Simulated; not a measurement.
# Hg2O2S2, r2SCAN: a self-consistent calculation at fixed positions

Program: an electronic-structure code (development build), plane waves with its own PAW datasets. The cell is a known structure type with other elements put in, at an estimated volume. It was generated, and needn't be a real material.

## Input

Lengths are in Å, energies in eV and positions fractional. Keys for the starting density, mixing and convergence are left out.

```yaml
crystal:
  lattice:
    - [3.875514, 0.0, 0.0]
    - [0.0, 3.875514, 0.0]
    - [0.0, 0.0, 6.597077]
  atoms:
    - { symbol: Hg, position: [0.0, 0.5, 0.2] }
    - { symbol: Hg, position: [0.5, 0.0, 0.8] }
    - { symbol: O, position: [0.0, 0.0, 0.0] }
    - { symbol: O, position: [0.5, 0.5, 0.0] }
    - { symbol: S, position: [0.0, 0.5, 0.647] }
    - { symbol: S, position: [0.5, 0.0, 0.353] }
kpoints:
  mp_grid: { grid: [5, 5, 3], shift: [0.5, 0.5, 0.0] }
magnetization:
  spin_polarized: false
scf:
  occupations: { method: fermi_dirac }
  lower_state_search: "off"
hamiltonian:
  pseudopotentials: { kind: paw }
  xc: r2scan
basis:
  ecutwfc: 500
```

## Result

- Free energy: -30595.3261 eV per cell, -5099.2210 eV per atom (its zero depends on the PAW datasets)
- Energy extrapolated to zero smearing: -30595.1662 eV per cell
- Valence electrons: 64
- k-points at the start of the run: 12
- Spin: not polarised

Electrons near each atom are the smooth valence density's integral over a sphere (radii in Å: Hg 1.40, O 0.95, S 1.32). The spheres may overlap, only waves up to 11 Å⁻¹ are summed, and the values aren't ionic charges.

| Atom | Electrons |
|---|---|
| Hg 1 | 18.42 |
| Hg 2 | 18.42 |
| O 3 | 5.46 |
| O 4 | 5.46 |
| S 5 | 4.92 |
| S 6 | 4.92 |

Long-wave Fourier components of the smooth valence density, as its integral over the cell times exp(-iG·r), in electrons:

| h k l | d, Å | Re | Im |
|---|---|---|---|
| 0 0 1 | 6.597 | 16.3 | 0.00 |
| 0 1 1 | 3.342 | 0.00 | 21.0 |
| 0 1 -1 | 3.342 | 0.00 | -21.0 |
| 1 0 1 | 3.342 | 0.00 | -21.0 |
| 1 0 -1 | 3.342 | 0.00 | 21.0 |
| 0 0 2 | 3.299 | -13.9 | 0.00 |
| 1 1 0 | 2.740 | -18.9 | 0.00 |
| 1 -1 0 | 2.740 | -18.9 | 0.00 |
| 1 1 1 | 2.531 | 3.29 | 0.00 |
| 1 1 -1 | 2.531 | 3.29 | 0.00 |
| 1 -1 1 | 2.531 | 3.29 | 0.00 |
| 1 -1 -1 | 2.531 | 3.29 | 0.00 |
| 0 1 2 | 2.512 | 0.00 | 15.7 |
| 0 1 -2 | 2.512 | 0.00 | -15.7 |

This state isn't known to be the ground state.
